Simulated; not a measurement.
# V2O4, PBE +U: a self-consistent calculation at fixed positions

Program: an electronic-structure code (development build), plane waves with its own PAW datasets. The cell is a known structure type with other elements put in, at an estimated volume. It was generated, and needn't be a real material.

## Input

Lengths are in Å, energies in eV and positions fractional. Keys for the starting density, mixing and convergence are left out.

```yaml
crystal:
  lattice:
    - [4.55096616, 0.0, 0.0]
    - [0.0, 4.55096616, 0.0]
    - [0.0, 0.0, 2.99158523]
  atoms:
    - { symbol: V, position: [0.0, 0.0, 0.0], spin: 2.0 }
    - { symbol: V, position: [0.5, 0.5, 0.5], spin: 2.0 }
    - { symbol: O, position: [0.304, 0.304, 0.0] }
    - { symbol: O, position: [0.696, 0.696, 0.0] }
    - { symbol: O, position: [0.804, 0.196, 0.5] }
    - { symbol: O, position: [0.196, 0.804, 0.5] }
kpoints:
  mp_grid: { grid: [4, 4, 6], shift: [0.5, 0.5, 0.0] }
magnetization:
  spin_polarized: true
scf:
  occupations: { method: fermi_dirac, width: 0.0133 }
hamiltonian:
  pseudopotentials: { kind: paw }
  xc: pbe
  hubbard:
    sites: [{ species: V, l: d, u_eff: 2.43 }]
    projectors: all-electron-ortho-atomic
basis:
  ecutwfc: 420
```

## Result

- Free energy: -8094.2356 eV per cell, -1349.0393 eV per atom (its zero depends on the PAW datasets)
- Energy extrapolated to zero smearing: -8094.2356 eV per cell
- Valence electrons: 50
- k-points at the start of the run: 12
- Spin: collinear
- Total spin moment of the cell: about 2.0 μB

Electrons near each atom are the smooth valence density's integral over a sphere (radii in Å: V 1.40, O 0.95). The spheres may overlap, only waves up to 11 Å⁻¹ are summed, and the values aren't ionic charges. The spin moments are the program's own, from other spheres that don't overlap.

| Atom | Electrons | Spin moment, μB |
|---|---|---|
| V 1 | 13.02 | 0.88 |
| V 2 | 13.02 | 0.88 |
| O 3 | 5.74 | -0.05 |
| O 4 | 5.74 | -0.05 |
| O 5 | 5.74 | -0.05 |
| O 6 | 5.74 | -0.05 |

Long-wave Fourier components of the smooth valence density, as its integral over the cell times exp(-iG·r), in electrons:

| h k l | d, Å | Re | Im |
|---|---|---|---|
| 1 1 0 | 3.218 | 19.1 | 0.00 |
| 1 -1 0 | 3.218 | 19.1 | 0.00 |
| 0 1 1 | 2.500 | 8.89 | 0.00 |
| 0 1 -1 | 2.500 | 8.89 | 0.00 |
| 1 0 1 | 2.500 | 8.89 | 0.00 |
| 1 0 -1 | 2.500 | 8.89 | 0.00 |
| 0 2 0 | 2.276 | 2.00 | 0.00 |
| 2 0 0 | 2.276 | 2.00 | 0.00 |
| 1 1 1 | 2.191 | -12.0 | 0.00 |
| 1 1 -1 | 2.191 | -12.0 | 0.00 |
| 1 -1 1 | 2.191 | 12.0 | 0.00 |
| 1 -1 -1 | 2.191 | 12.0 | 0.00 |
| 1 2 0 | 2.035 | 7.51 | 0.00 |
| 1 -2 0 | 2.035 | -7.51 | 0.00 |

This state isn't known to be the ground state.
